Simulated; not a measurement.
# H6Sr2Ir, PBE +U: a self-consistent calculation at fixed positions

Program: an electronic-structure code (development build), plane waves with its own PAW datasets. The cell is a known structure type with other elements put in, at an estimated volume. It was generated, and needn't be a real material.

## Input

Lengths are in Å, energies in eV and positions fractional. Keys for the starting density, mixing and convergence are left out.

```yaml
crystal:
  lattice:
    - [5.24429316, 0.0, 0.0]
    - [-2.62214658, 4.54169284, 0.0]
    - [0.0, 0.0, 4.21315477]
  atoms:
    - { symbol: H, position: [0.1626, 0.8374, 0.226] }
    - { symbol: H, position: [0.1626, 0.3252, 0.226] }
    - { symbol: H, position: [0.6748, 0.8374, 0.226] }
    - { symbol: H, position: [0.8374, 0.1626, 0.774] }
    - { symbol: H, position: [0.3252, 0.1626, 0.774] }
    - { symbol: H, position: [0.8374, 0.6748, 0.774] }
    - { symbol: Sr, position: [0.3333, 0.6667, 0.7088] }
    - { symbol: Sr, position: [0.6667, 0.3333, 0.2912] }
    - { symbol: Ir, position: [0.0, 0.0, 0.0], spin: 1.0 }
kpoints:
  mp_grid: { grid: [4, 4, 4], shift: [0.0, 0.0, 0.5] }
magnetization:
  spin_polarized: true
scf:
  occupations: { method: fermi_dirac }
  lower_state_search: "off"
hamiltonian:
  pseudopotentials: { kind: paw }
  xc: pbe
  hubbard:
    projectors: all-electron-ortho-atomic
    sites: [{ species: Ir, l: d, u_eff: 3.5 }]
basis:
  ecutwfc: 420
```

## Result

- Free energy: -19120.9022 eV per cell, -2124.5447 eV per atom (its zero depends on the PAW datasets)
- Energy extrapolated to zero smearing: -19120.8591 eV per cell
- Valence electrons: 43
- k-points at the start of the run: 20
- Spin: collinear
- Total spin moment of the cell: about 0.4 μB

Electrons near each atom are the smooth valence density's integral over a sphere (radii in Å: H 0.66, Sr 1.40, Ir 1.40). The spheres may overlap, only waves up to 11 Å⁻¹ are summed, and the values aren't ionic charges. The spin moments are the program's own, from other spheres that don't overlap.

| Atom | Electrons | Spin moment, μB |
|---|---|---|
| H 1 | 0.69 | 0.00 |
| H 2 | 0.69 | 0.00 |
| H 3 | 0.69 | 0.00 |
| H 4 | 0.69 | 0.00 |
| H 5 | 0.69 | 0.00 |
| H 6 | 0.69 | 0.00 |
| Sr 7 | 8.09 | 0.02 |
| Sr 8 | 8.09 | 0.02 |
| Ir 9 | 16.33 | 0.11 |

Eigenvalues of the Hubbard occupation matrices (spin up; spin down):

- Ir 9 5d: 0.67 0.67 0.96 0.96 0.98; 0.58 0.58 0.96 0.96 0.97

Long-wave Fourier components of the smooth valence density, as its integral over the cell times exp(-iG·r), in electrons:

| h k l | d, Å | Re | Im |
|---|---|---|---|
| 1 0 0 | 4.542 | 7.72 | 0.00 |
| 0 1 0 | 4.542 | 7.72 | 0.00 |
| 1 -1 0 | 4.542 | 7.71 | 0.00 |
| 0 0 1 | 4.213 | 10.4 | 0.00 |
| 1 0 1 | 3.089 | 18.3 | 0.00 |
| 1 0 -1 | 3.089 | 4.69 | 0.00 |
| 0 1 1 | 3.089 | 4.69 | 0.00 |
| 0 1 -1 | 3.089 | 18.3 | 0.00 |
| 1 -1 1 | 3.089 | 4.70 | 0.00 |
| 1 -1 -1 | 3.089 | 18.3 | 0.00 |
| 1 1 0 | 2.622 | 15.1 | 0.00 |
| 2 -1 0 | 2.622 | 15.1 | 0.00 |
| 1 -2 0 | 2.622 | 15.1 | 0.00 |
| 2 0 0 | 2.271 | 2.25 | 0.00 |

This state isn't known to be the ground state.
